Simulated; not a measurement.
# Au4Tm4Sn3Ga, a composed functional: a self-consistent calculation at fixed positions

Program: an electronic-structure code (development build), plane waves with its own PAW datasets. The cell is a crystal's, with a point defect. It was generated, and needn't be a real material.

## Input

Lengths are in Å, energies in eV and positions fractional. Keys for the starting density, mixing and convergence are left out.

```yaml
crystal:
  lattice:
    - [-3.232993, 3.233113, 6.535596]
    - [3.261498, -3.297651, 6.582118]
    - [3.252228, 3.270364, -0.009008]
  atoms:
    - { symbol: Au, position: [0.131208, 0.128937, 0.515668] }
    - { symbol: Au, position: [0.141837, 0.62247, 0.996635] }
    - { symbol: Au, position: [0.608619, 0.129328, 0.018793] }
    - { symbol: Au, position: [0.612426, 0.629804, 0.509305] }
    - { symbol: Tm, position: [0.256791, 0.232259, 0.982908] }
    - { symbol: Tm, position: [0.247644, 0.731874, 0.561437] }
    - { symbol: Tm, position: [0.743841, 0.237529, 0.490036] }
    - { symbol: Tm, position: [0.762841, 0.756951, 0.029079] }
    - { symbol: Sn, position: [0.011341, 0.982873, 0.018154] }
    - { symbol: Sn, position: [0.008682, 0.493129, 0.46982] }
    - { symbol: Ga, position: [0.47341, 0.999762, 0.523008] }
    - { symbol: Sn, position: [0.497543, 0.501188, 0.003326] }
kpoints:
  mp_grid: { grid: [3, 3, 4], shift: [0.0, 0.5, 0.5] }
magnetization:
  spin_polarized: false
scf:
  occupations: { method: fermi_dirac }
  lower_state_search: standard
hamiltonian:
  pseudopotentials: { kind: paw }
  xc: { exchange: r2scan, correlation: pbesol }
basis:
  ecutwfc: 500
```

## Result

- Free energy: -126388.6427 eV per cell, -10532.3869 eV per atom (its zero depends on the PAW datasets)
- Energy extrapolated to zero smearing: -126387.9816 eV per cell
- Valence electrons: 223
- k-points at the start of the run: 18
- Spin: not polarised

Electrons near each atom are the smooth valence density's integral over a sphere (radii in Å: Au 1.40, Tm 1.40, Sn 1.40, Ga 1.40). The spheres may overlap, only waves up to 11 Å⁻¹ are summed, and the values aren't ionic charges.

| Atom | Electrons |
|---|---|
| Au 1 | 18.15 |
| Au 2 | 18.24 |
| Au 3 | 18.11 |
| Au 4 | 18.05 |
| Tm 5 | 21.00 |
| Tm 6 | 21.09 |
| Tm 7 | 20.86 |
| Tm 8 | 20.87 |
| Sn 9 | 12.41 |
| Sn 10 | 12.37 |
| Ga 11 | 11.96 |
| Sn 12 | 12.41 |

Long-wave Fourier components of the smooth valence density, as its integral over the cell times exp(-iG·r), in electrons:

| h k l | d, Å | Re | Im |
|---|---|---|---|
| 0 1 0 | 7.573 | 1.48 | 0.52 |
| 1 0 0 | 7.502 | -3.07 | -7.96 |
| 1 1 0 | 6.559 | 0.45 | 4.86 |
| 0 0 1 | 4.612 | 1.21 | 3.57 |
| 1 -1 0 | 4.605 | -0.03 | -2.09 |
| 1 2 0 | 3.965 | -9.64 | 2.21 |
| 0 1 -1 | 3.951 | 5.90 | 1.63 |
| 2 1 0 | 3.935 | -3.16 | 2.32 |
| 1 0 1 | 3.933 | 15.5 | -3.73 |
| 0 1 1 | 3.927 | -1.46 | 2.97 |
| 1 0 -1 | 3.925 | -14.5 | 1.54 |
| 0 2 0 | 3.787 | -32.3 | -62.0 |
| 1 1 -1 | 3.780 | -32.9 | 48.1 |
| 1 1 1 | 3.766 | -25.6 | 60.0 |

This state isn't known to be the ground state.
